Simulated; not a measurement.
# Cs2Te2Ag10S4, PBEsol: a self-consistent calculation at fixed positions

Program: an electronic-structure code (development build), plane waves with its own PAW datasets. The cell is a slab in vacuum. It was generated, and needn't be a real material.

## Input

Lengths are in Å, energies in eV and positions fractional. Keys for the starting density, mixing and convergence are left out.

```yaml
crystal:
  lattice:
    - [11.402869, 0.0, 0.0]
    - [-0.070643, 4.058417, 0.0]
    - [0.0, 0.0, 18.715932]
  atoms:
    - { symbol: Cs, position: [0.514348, 0.498468, 0.060283] }
    - { symbol: Cs, position: [0.523364, 0.53075, 0.296277] }
    - { symbol: Te, position: [0.010009, 0.532395, 0.056018] }
    - { symbol: Te, position: [0.00545, 0.533152, 0.288419] }
    - { symbol: Ag, position: [0.001355, 0.013163, 0.180316] }
    - { symbol: Ag, position: [0.018714, 0.011196, 0.404812] }
    - { symbol: Ag, position: [0.193027, 0.938389, 0.052995] }
    - { symbol: Ag, position: [0.210025, 0.993665, 0.288339] }
    - { symbol: Ag, position: [0.195071, 0.526888, 0.169006] }
    - { symbol: Ag, position: [0.214249, 0.451196, 0.407169] }
    - { symbol: Ag, position: [0.808723, 0.005286, 0.061518] }
    - { symbol: Ag, position: [0.822348, 0.99879, 0.281803] }
    - { symbol: Ag, position: [0.816182, 0.499475, 0.180587] }
    - { symbol: Ag, position: [0.845086, 0.478072, 0.411026] }
    - { symbol: S, position: [0.325977, 0.97368, 0.174952] }
    - { symbol: S, position: [0.319246, 0.956461, 0.407405] }
    - { symbol: S, position: [0.675036, 0.026085, 0.181187] }
    - { symbol: S, position: [0.694699, 0.973096, 0.41099] }
kpoints:
  mp_grid: { grid: [2, 5, 1], shift: [0.5, 0.0, 0.0] }
magnetization:
  spin_polarized: false
scf:
  occupations: { method: fermi_dirac }
  lower_state_search: "off"
hamiltonian:
  pseudopotentials: { kind: paw }
  xc: pbesol
basis:
  ecutwfc: 420
```

## Result

- Free energy: -103736.8292 eV per cell, -5763.1572 eV per atom (its zero depends on the PAW datasets)
- Energy extrapolated to zero smearing: -103736.7699 eV per cell
- Valence electrons: 264
- k-points at the start of the run: 5
- Spin: not polarised

Electrons near each atom are the smooth valence density's integral over a sphere (radii in Å: Cs 1.40, Te 1.40, Ag 1.40, S 1.32). The spheres may overlap, only waves up to 11 Å⁻¹ are summed, and the values aren't ionic charges.

| Atom | Electrons |
|---|---|
| Cs 1 | 6.68 |
| Cs 2 | 6.69 |
| Te 3 | 14.07 |
| Te 4 | 14.12 |
| Ag 5 | 18.07 |
| Ag 6 | 17.95 |
| Ag 7 | 17.99 |
| Ag 8 | 18.07 |
| Ag 9 | 18.16 |
| Ag 10 | 18.16 |
| Ag 11 | 17.90 |
| Ag 12 | 18.11 |
| Ag 13 | 18.12 |
| Ag 14 | 17.96 |
| S 15 | 5.31 |
| S 16 | 5.30 |
| S 17 | 5.27 |
| S 18 | 5.07 |

Long-wave Fourier components of the smooth valence density, as the integral over the cell of the density times exp(-iG·r), in electrons:

| h k l | d, Å | Re | Im |
|---|---|---|---|
| 0 0 1 | 18.716 | 16.5 | -180 |
| 1 0 0 | 11.401 | 95.3 | -6.18 |
| 1 0 1 | 9.737 | 0.75 | -63.3 |
| 1 0 -1 | 9.737 | 5.95 | 67.5 |
| 0 0 2 | 9.358 | -21.6 | -4.40 |
| 1 0 2 | 7.233 | -2.94 | -3.87 |
| 1 0 -2 | 7.233 | -12.8 | -4.16 |
| 0 0 3 | 6.239 | 10.9 | -55.4 |
| 2 0 0 | 5.701 | -35.8 | 6.29 |
| 1 0 3 | 5.473 | -5.68 | -26.5 |
| 1 0 -3 | 5.473 | 8.79 | 16.1 |
| 2 0 1 | 5.453 | 5.24 | 18.0 |
| 2 0 -1 | 5.453 | -7.04 | -31.4 |
| 2 0 2 | 4.868 | -1.88 | -1.47 |

This state isn't known to be the ground state.
